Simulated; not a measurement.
# O2RhCo, r2SCANh: a self-consistent calculation at fixed positions

Program: an electronic-structure code (development build), plane waves with its own PAW datasets. The cell is a known structure type with other elements put in, at an estimated volume. It was generated, and needn't be a real material.

## Input

Lengths are in Å, energies in eV and positions fractional. Keys for the starting density, mixing and convergence are left out.

```yaml
crystal:
  lattice:
    - [0.0, 2.60451498, 0.0]
    - [2.5635349, -1.30225798, 0.0]
    - [-0.51885439, 1.30225798, -4.84042829]
  atoms:
    - { symbol: O, position: [0.278, 0.761, 0.205] }
    - { symbol: O, position: [0.722, 0.239, 0.795] }
    - { symbol: Rh, position: [0.5, 0.5, 0.5], spin: 1.0 }
    - { symbol: Co, position: [0.0, 0.0, 0.0], spin: -3.0 }
kpoints:
  mp_grid: { grid: [8, 7, 4], shift: [0, 0, 0] }
magnetization:
  spin_polarized: true
scf:
  occupations: { method: gaussian, width: 0.0946 }
hamiltonian:
  pseudopotentials: { kind: paw }
  xc: r2scanh
basis:
  ecutwfc: 500
```

## Result

- Free energy: -12676.9620 eV per cell, -3169.2405 eV per atom (its zero depends on the PAW datasets)
- Energy extrapolated to zero smearing: -12676.9614 eV per cell
- Valence electrons: 46
- k-points at the start of the run: 114
- Spin: collinear
- Total spin moment of the cell: about 1.0 μB

Electrons near each atom are the smooth valence density's integral over a sphere (radii in Å: O 0.95, Rh 1.40, Co 1.39). The spheres may overlap, only waves up to 11 Å⁻¹ are summed, and the values aren't ionic charges. The spin moments are the program's own, from other spheres that don't overlap.

| Atom | Electrons | Spin moment, μB |
|---|---|---|
| O 1 | 5.96 | 0.11 |
| O 2 | 5.96 | 0.11 |
| Rh 3 | 16.60 | 1.23 |
| Co 4 | 18.78 | -0.61 |

Long-wave Fourier components of the smooth valence density, as its integral over the cell times exp(-iG·r), in electrons:

| h k l | d, Å | Re | Im |
|---|---|---|---|
| 0 0 1 | 4.840 | 3.89 | 0.00 |
| 0 1 0 | 2.549 | 2.90 | 0.00 |
| 0 0 2 | 2.420 | 13.5 | 0.00 |
| 0 1 -1 | 2.361 | 12.5 | 0.00 |
| 1 0 0 | 2.281 | 1.34 | 0.00 |
| 1 -1 1 | 2.281 | 1.34 | 0.00 |
| 1 0 1 | 2.231 | 11.5 | 0.00 |
| 1 -1 0 | 2.231 | 11.5 | 0.00 |
| 0 1 1 | 2.162 | 24.2 | 0.00 |
| 1 0 -1 | 1.928 | 21.0 | 0.00 |
| 1 -1 2 | 1.928 | 21.0 | 0.00 |
| 0 1 -2 | 1.857 | -0.33 | 0.00 |
| 1 0 2 | 1.841 | 0.96 | 0.00 |
| 1 -1 -1 | 1.841 | 0.96 | 0.00 |

This state isn't known to be the ground state. A hybrid can settle in a wrong state on a partly filled d or f shell, so these values are doubtful.
